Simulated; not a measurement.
# BiS2, LC-ωPBE: a self-consistent calculation at fixed positions

Program: an electronic-structure code (development build), plane waves with its own PAW datasets. The system is an isolated atom, molecule or cluster in a periodic box.

## Input

Lengths are in Å, energies in eV and positions fractional. Keys for the starting density, mixing and convergence are left out.

```yaml
crystal:
  lattice:
    - [10.661756, 0.0, 0.0]
    - [0.0, 8.212274, 0.0]
    - [0.0, 0.0, 11.647398]
  atoms:
    - { symbol: Bi, position: [0.49514618, 0.492223818, 0.503807804] }
    - { symbol: S, position: [0.620861988, 0.507776182, 0.347054055] }
    - { symbol: S, position: [0.379138012, 0.497506215, 0.652945945] }
kpoints:
  mp_grid: { grid: [1, 1, 1], shift: [0, 0, 0] }
magnetization:
  spin_polarized: false
scf:
  occupations: { method: fermi_dirac }
hamiltonian:
  pseudopotentials: { kind: paw }
  xc: lc_wpbe
basis:
  ecutwfc: 420
```

## Result

- Free energy: -14186.4230 eV per cell, -4728.8077 eV per atom (its zero depends on the PAW datasets)
- Valence electrons: 27
- k-points at the start of the run: 1
- Spin: not polarised

Electrons near each atom are the smooth valence density's integral over a sphere (radii in Å: Bi 1.40, S 1.32). The spheres may overlap, only waves up to 11 Å⁻¹ are summed, and the values aren't ionic charges.

| Atom | Electrons |
|---|---|
| Bi 1 | 13.04 |
| S 2 | 5.25 |
| S 3 | 5.43 |

Long-wave Fourier components of the smooth valence density, as its integral over the cell times exp(-iG·r), in electrons:

| h k l | d, Å | Re | Im |
|---|---|---|---|
| 0 0 1 | 11.647 | -20.6 | 0.27 |
| 1 0 0 | 10.662 | -22.1 | -0.39 |
| 0 1 0 | 8.212 | -24.2 | -0.49 |
| 1 0 1 | 7.864 | 23.8 | 0.10 |
| 1 0 -1 | 7.864 | 11.3 | 0.65 |
| 0 1 1 | 6.712 | 18.8 | 0.31 |
| 0 1 -1 | 6.712 | 18.3 | 0.87 |
| 1 1 0 | 6.506 | 19.7 | 0.92 |
| 1 -1 0 | 6.506 | 20.2 | -0.17 |
| 0 0 2 | 5.824 | 8.61 | -0.51 |
| 1 1 1 | 5.680 | -21.5 | -0.54 |
| 1 1 -1 | 5.680 | -10.1 | -1.34 |
| 1 -1 1 | 5.680 | -21.4 | 0.37 |
| 1 -1 -1 | 5.680 | -10.8 | 0.10 |

This state isn't known to be the ground state.
